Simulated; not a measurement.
# O2H2Cu2, r2SCAN: a self-consistent calculation at fixed positions

Program: an electronic-structure code (development build), plane waves with its own PAW datasets. The cell is a known structure type with other elements put in, at an estimated volume. It was generated, and needn't be a real material.

## Input

Lengths are in Å, energies in eV and positions fractional. Keys for the starting density, mixing and convergence are left out.

```yaml
crystal:
  lattice:
    - [3.08179974, 0.0, 0.0]
    - [0.0, 3.17393114, 0.0]
    - [1.17512846, 0.0, 5.26711299]
  atoms:
    - { symbol: O, position: [0.164, 0.25, 0.236] }
    - { symbol: O, position: [0.836, 0.75, 0.764] }
    - { symbol: H, position: [0.073, 0.25, 0.389] }
    - { symbol: H, position: [0.927, 0.75, 0.611] }
    - { symbol: Cu, position: [0.32, 0.25, 0.821] }
    - { symbol: Cu, position: [0.68, 0.75, 0.179] }
kpoints:
  mp_grid: { grid: [6, 6, 4], shift: [0.5, 0.5, 0.0] }
magnetization:
  spin_polarized: false
scf:
  occupations: { method: fermi_dirac, width: 0.1143 }
  lower_state_search: "off"
hamiltonian:
  pseudopotentials: { kind: paw }
  xc: r2scan
basis:
  ecutwfc: 500
```

## Result

- Free energy: -14426.8907 eV per cell, -2404.4818 eV per atom (its zero depends on the PAW datasets)
- Energy extrapolated to zero smearing: -14426.8623 eV per cell
- Valence electrons: 52
- k-points at the start of the run: 36
- Spin: not polarised

Electrons near each atom are the smooth valence density's integral over a sphere (radii in Å: O 0.95, H 0.66, Cu 1.40). The spheres may overlap, only waves up to 11 Å⁻¹ are summed, and the values aren't ionic charges.

| Atom | Electrons |
|---|---|
| O 1 | 6.01 |
| O 2 | 6.01 |
| H 3 | 1.58 |
| H 4 | 1.58 |
| Cu 5 | 18.38 |
| Cu 6 | 18.38 |

Long-wave Fourier components of the smooth valence density, as its integral over the cell times exp(-iG·r), in electrons:

| h k l | d, Å | Re | Im |
|---|---|---|---|
| 0 0 1 | 5.267 | 14.6 | 0.00 |
| 1 0 0 | 3.008 | -6.90 | 0.00 |
| 1 0 1 | 2.898 | 10.1 | 0.00 |
| 0 1 1 | 2.719 | 16.2 | 0.00 |
| 0 1 -1 | 2.719 | -16.2 | 0.00 |
| 0 0 2 | 2.634 | -25.3 | 0.00 |
| 1 0 -1 | 2.397 | -19.6 | 0.00 |
| 1 0 2 | 2.237 | 20.1 | 0.00 |
| 1 1 0 | 2.183 | -28.5 | 0.00 |
| 1 -1 0 | 2.183 | 28.5 | 0.00 |
| 1 1 1 | 2.140 | -22.9 | 0.00 |
| 1 -1 1 | 2.140 | 22.9 | 0.00 |
| 0 1 2 | 2.027 | 17.8 | 0.00 |
| 0 1 -2 | 2.027 | -17.8 | 0.00 |

This state isn't known to be the ground state.
